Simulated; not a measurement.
# Na3Br3, HSE06: a self-consistent calculation at fixed positions

Program: an electronic-structure code (development build), plane waves with its own PAW datasets. The cell is a known structure type with other elements put in, at an estimated volume. It was generated, and needn't be a real material.

## Input

Lengths are in Å, energies in eV and positions fractional. Keys for the starting density, mixing and convergence are left out.

```yaml
crystal:
  lattice:
    - [2.075131, 3.59425, 0.0]
    - [-4.150281, 0.0, 0.0]
    - [0.0, 0.0, 11.404719]
  atoms:
    - { symbol: Na, position: [0.00143, 0.99976, 0.43596] }
    - { symbol: Na, position: [0.00024, 0.00167, 0.76929] }
    - { symbol: Na, position: [0.99833, 0.99858, 0.10263] }
    - { symbol: Br, position: [0.66982, 0.33569, 0.60215] }
    - { symbol: Br, position: [0.66431, 0.33413, 0.93549] }
    - { symbol: Br, position: [0.66587, 0.33018, 0.26882] }
kpoints:
  mp_grid: { grid: [3, 3, 1], shift: [0, 0, 0] }
magnetization:
  spin_polarized: false
scf:
  occupations: { method: fermi_dirac }
hamiltonian:
  pseudopotentials: { kind: paw }
  xc: hse06
basis:
  ecutwfc: 420
```

## Result

The hybrid ran on the mesh above. Its free energy and density were then corrected to a 5×5×2 mesh, by adding the change that a PBE run showed between the two meshes.

- Free energy: -12824.4000 eV per cell, -2137.4000 eV per atom (its zero depends on the PAW datasets)
- Valence electrons: 48
- k-points at the start of the run: 3
- Spin: not polarised

Electrons near each atom are the smooth valence density's integral over a sphere (radii in Å: Na 1.40, Br 1.40). The spheres may overlap, only waves up to 11 Å⁻¹ are summed, and the values aren't ionic charges.

| Atom | Electrons |
|---|---|
| Na 1 | 8.18 |
| Na 2 | 8.18 |
| Na 3 | 8.18 |
| Br 4 | 6.13 |
| Br 5 | 6.13 |
| Br 6 | 6.13 |

Long-wave Fourier components of the smooth valence density, as the integral over the cell of the density times exp(-iG·r), in electrons:

| h k l | d, Å | Re | Im |
|---|---|---|---|
| 0 0 3 | 3.802 | -3.33 | -8.42 |
| 0 1 0 | 3.594 | 15.5 | -10.1 |
| 1 0 0 | 3.594 | 15.5 | 10.1 |
| 1 -1 0 | 3.594 | 15.5 | -10.1 |
| 0 1 1 | 3.428 | 0.07 | -0.08 |
| 0 1 -1 | 3.428 | -0.04 | 0.12 |
| 1 0 1 | 3.428 | -0.08 | 0.10 |
| 1 0 -1 | 3.428 | -0.10 | 0.03 |
| 1 -1 1 | 3.428 | 0.03 | 0.10 |
| 1 -1 -1 | 3.428 | 0.12 | -0.02 |
| 0 1 2 | 3.041 | 0.02 | 0.17 |
| 0 1 -2 | 3.041 | -0.16 | 0.09 |
| 1 0 2 | 3.041 | 0.16 | -0.09 |
| 1 0 -2 | 3.041 | -0.16 | 0.07 |

This state isn't known to be the ground state.
